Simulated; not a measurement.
# SnCoS4Cu2, a composed functional: a self-consistent calculation at fixed positions

Program: an electronic-structure code (development build), plane waves with its own PAW datasets. The cell matches entry 1533607 of the Crystallography Open Database, at 0.979 times its volume per atom.

## Input

Lengths are in Å, energies in eV and positions fractional. Keys for the starting density, mixing and convergence are left out.

```yaml
crystal:
  lattice:
    - [-2.67888258, 2.67888258, 5.35667287]
    - [2.67888258, -2.67888258, 5.35667287]
    - [2.67888258, 2.67888258, -5.35667287]
  atoms:
    - { symbol: Sn, position: [0.5, 0.5, 0.0] }
    - { symbol: Co, position: [0.0, 0.0, 0.0] }
    - { symbol: S, position: [0.3753, 0.3753, 0.4842] }
    - { symbol: S, position: [0.6247, 0.1089, 0.0] }
    - { symbol: S, position: [0.8911, 0.8911, 0.5158] }
    - { symbol: S, position: [0.1089, 0.6247, 0.0] }
    - { symbol: Cu, position: [0.75, 0.25, 0.5] }
    - { symbol: Cu, position: [0.25, 0.75, 0.5] }
kpoints:
  mp_grid: { grid: [4, 4, 5], shift: [0.5, 0.5, 0.0] }
magnetization:
  spin_polarized: false
scf:
  occupations: { method: fermi_dirac }
  lower_state_search: "off"
hamiltonian:
  pseudopotentials: { kind: paw }
  xc: { exchange: pbe, correlation: pbe }
basis:
  ecutwfc: 420
```

## Result

- Free energy: -28010.7450 eV per cell, -3501.3431 eV per atom (its zero depends on the PAW datasets)
- Energy extrapolated to zero smearing: -28010.6052 eV per cell
- Valence electrons: 93
- k-points at the start of the run: 26
- Spin: not polarised

Electrons near each atom are the smooth valence density's integral over a sphere (radii in Å: Sn 1.40, Co 1.39, S 1.32, Cu 1.40). The spheres may overlap, only waves up to 11 Å⁻¹ are summed, and the values aren't ionic charges.

| Atom | Electrons |
|---|---|
| Sn 1 | 12.42 |
| Co 2 | 16.62 |
| S 3 | 5.46 |
| S 4 | 5.46 |
| S 5 | 5.46 |
| S 6 | 5.46 |
| Cu 7 | 18.84 |
| Cu 8 | 18.84 |

Long-wave Fourier components of the smooth valence density, as its integral over the cell times exp(-iG·r), in electrons:

| h k l | d, Å | Re | Im |
|---|---|---|---|
| 1 1 -1 | 5.357 | -9.83 | 0.00 |
| 0 1 0 | 4.792 | 4.65 | 0.00 |
| 0 1 -1 | 4.792 | 4.65 | 0.00 |
| 1 0 0 | 4.792 | 4.65 | 0.00 |
| 1 0 -1 | 4.792 | 4.65 | 0.00 |
| 0 0 1 | 3.788 | -8.35 | 0.00 |
| 1 -1 0 | 3.788 | -8.35 | 0.00 |
| 0 2 -1 | 3.093 | 50.6 | -10.9 |
| 1 1 0 | 3.093 | 50.6 | 10.9 |
| 1 1 -2 | 3.093 | 50.6 | 10.9 |
| 2 0 -1 | 3.093 | 50.6 | -10.9 |
| 1 2 -2 | 2.971 | 4.12 | 0.00 |
| 1 2 -1 | 2.971 | 4.12 | 0.00 |
| 2 1 -1 | 2.971 | 4.12 | 0.00 |

This state isn't known to be the ground state.
